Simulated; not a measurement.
# Mn2S4Cs4, LDA with spin-orbit coupling: a self-consistent calculation at fixed positions

Program: an electronic-structure code (development build), plane waves with its own PAW datasets. The cell matches entry 1539893 of the Crystallography Open Database, at 1.024 times its volume per atom.

## Input

Lengths are in Å, energies in eV and positions fractional. Keys for the starting density, mixing and convergence are left out.

```yaml
crystal:
  lattice:
    - [0.0, 0.0, 6.463914]
    - [7.648057, 0.0, 0.0]
    - [3.824029, 6.944122, -3.231957]
  atoms:
    - { symbol: Mn, position: [0.25, 0.0, 0.0] }
    - { symbol: Mn, position: [0.75, 0.0, 0.0] }
    - { symbol: S, position: [0.9047, 0.2732, 0.8094] }
    - { symbol: S, position: [0.0953, 0.7268, 0.1906] }
    - { symbol: S, position: [0.5953, 0.0826, 0.1906] }
    - { symbol: S, position: [0.4047, 0.9174, 0.8094] }
    - { symbol: Cs, position: [0.1504, 0.1924, 0.3008] }
    - { symbol: Cs, position: [0.8496, 0.8076, 0.6992] }
    - { symbol: Cs, position: [0.3496, 0.4932, 0.6992] }
    - { symbol: Cs, position: [0.6504, 0.5068, 0.3008] }
kpoints:
  mp_grid: { grid: [3, 3, 3], shift: [0.0, 0.0, 0.0] }
magnetization:
  noncollinear: true
  spin_orbit: true
scf:
  occupations: { method: methfessel_paxton, width: 0.0591 }
hamiltonian:
  pseudopotentials: { kind: paw_fr }
  xc: lda
basis:
  ecutwfc: 420
```

## Result

- Free energy: -33201.6240 eV per cell, -3320.1624 eV per atom (its zero depends on the PAW datasets)
- Energy extrapolated to zero smearing: -33201.6255 eV per cell
- Valence electrons: 90
- k-points at the start of the run: 27 (the crystal's symmetry wasn't imposed)
- Spin: spinor wavefunctions, with every site's spin moment under 0.01 μB

Electrons near each atom are the smooth valence density's integral over a sphere (radii in Å: Mn 1.40, S 1.32, Cs 1.40). The spheres may overlap, only waves up to 11 Å⁻¹ are summed, and the values aren't ionic charges.

| Atom | Electrons |
|---|---|
| Mn 1 | 14.18 |
| Mn 2 | 14.18 |
| S 3 | 5.19 |
| S 4 | 5.19 |
| S 5 | 5.19 |
| S 6 | 5.19 |
| Cs 7 | 6.67 |
| Cs 8 | 6.67 |
| Cs 9 | 6.67 |
| Cs 10 | 6.67 |

Long-wave Fourier components of the smooth valence density, as its integral over the cell times exp(-iG·r), in electrons:

| h k l | d, Å | Re | Im |
|---|---|---|---|
| 0 0 1 | 6.944 | 26.6 | 0.00 |
| 0 1 1 | 6.699 | 26.2 | 0.00 |
| 0 1 0 | 6.699 | 26.2 | 0.00 |
| 1 1 1 | 4.024 | -1.79 | 0.00 |
| 1 -1 -2 | 4.024 | -1.79 | 0.00 |
| 1 1 -1 | 4.024 | 1.79 | 0.00 |
| 1 -1 0 | 4.024 | 1.79 | 0.00 |
| 0 1 2 | 3.960 | 31.8 | 0.00 |
| 0 1 -1 | 3.960 | 31.8 | 0.00 |
| 0 2 1 | 3.824 | 7.20 | 0.00 |
| 0 0 2 | 3.472 | 0.16 | 0.00 |
| 0 2 2 | 3.350 | 20.8 | 0.00 |
| 0 2 0 | 3.350 | 20.8 | 0.00 |
| 2 0 -1 | 3.232 | 3.98 | 0.00 |

A later search on this cell and these settings reached a lower state, so the state above isn't the ground state.
